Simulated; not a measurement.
# Dy2, r2SCAN +U: a self-consistent calculation at fixed positions

Program: an electronic-structure code (development build), plane waves with its own PAW datasets. The cell is a known structure type with other elements put in, then strained and with its atoms displaced. It was generated, and needn't be a real material.

## Input

Lengths are in Å, energies in eV and positions fractional. Keys for the starting density, mixing and convergence are left out.

```yaml
crystal:
  lattice:
    - [1.851621, 3.161343, -0.011558]
    - [-1.865317, 3.169251, -0.005694]
    - [-0.009234, -0.015684, 5.725119]
  atoms:
    - { symbol: Dy, position: [0.334432, 0.349395, 0.252673], spin: 5.0 }
    - { symbol: Dy, position: [0.647057, 0.669755, 0.748832], spin: 5.0 }
kpoints:
  mp_grid: { grid: [6, 6, 3], shift: [0.0, 0.0, 0.0] }
magnetization:
  spin_polarized: true
scf:
  occupations: { method: fermi_dirac }
hamiltonian:
  pseudopotentials: { kind: paw }
  xc: r2scan
  hubbard:
    projectors: all-electron-ortho-atomic
    sites: [{ species: Dy, l: f, u_eff: 2.34 }]
basis:
  ecutwfc: 500
```

## Result

- Free energy: -21235.9699 eV per cell, -10617.9849 eV per atom (its zero depends on the PAW datasets)
- Energy extrapolated to zero smearing: -21235.9226 eV per cell
- Valence electrons: 40
- k-points at the start of the run: 56 (the crystal's symmetry wasn't imposed)
- Spin: collinear
- Total spin moment of the cell: about 11.4 μB

Electrons near each atom are the smooth valence density's integral over a sphere (radii in Å: Dy 1.40). The spheres may overlap, only waves up to 11 Å⁻¹ are summed, and the values aren't ionic charges. The spin moments are the program's own, from other spheres that don't overlap.

| Atom | Electrons | Spin moment, μB |
|---|---|---|
| Dy 1 | 17.67 | 5.37 |
| Dy 2 | 17.67 | 5.37 |

Long-wave Fourier components of the smooth valence density, as its integral over the cell times exp(-iG·r), in electrons:

| h k l | d, Å | Re | Im |
|---|---|---|---|
| 0 0 1 | 5.725 | -0.41 | 0.00 |
| 0 1 0 | 3.211 | -13.8 | 0.83 |
| 1 0 0 | 3.199 | -14.3 | -0.83 |
| 1 1 0 | 3.165 | -10.4 | 0.02 |
| 0 0 2 | 2.862 | -24.0 | 0.23 |
| 0 1 -1 | 2.801 | 20.1 | -1.12 |
| 0 1 1 | 2.801 | -19.8 | 1.29 |
| 1 0 -1 | 2.799 | 19.8 | 1.25 |
| 1 0 1 | 2.786 | -19.4 | -1.04 |
| 1 1 -1 | 2.776 | -21.4 | -0.06 |
| 1 1 1 | 2.764 | 21.5 | -0.14 |
| 1 0 -2 | 2.139 | 10.0 | 0.68 |
| 0 1 -2 | 2.137 | 9.61 | -0.49 |
| 0 1 2 | 2.137 | 10.3 | -0.72 |

This state isn't known to be the ground state. An open f shell has many self-consistent states, and a run often ends in a higher one.
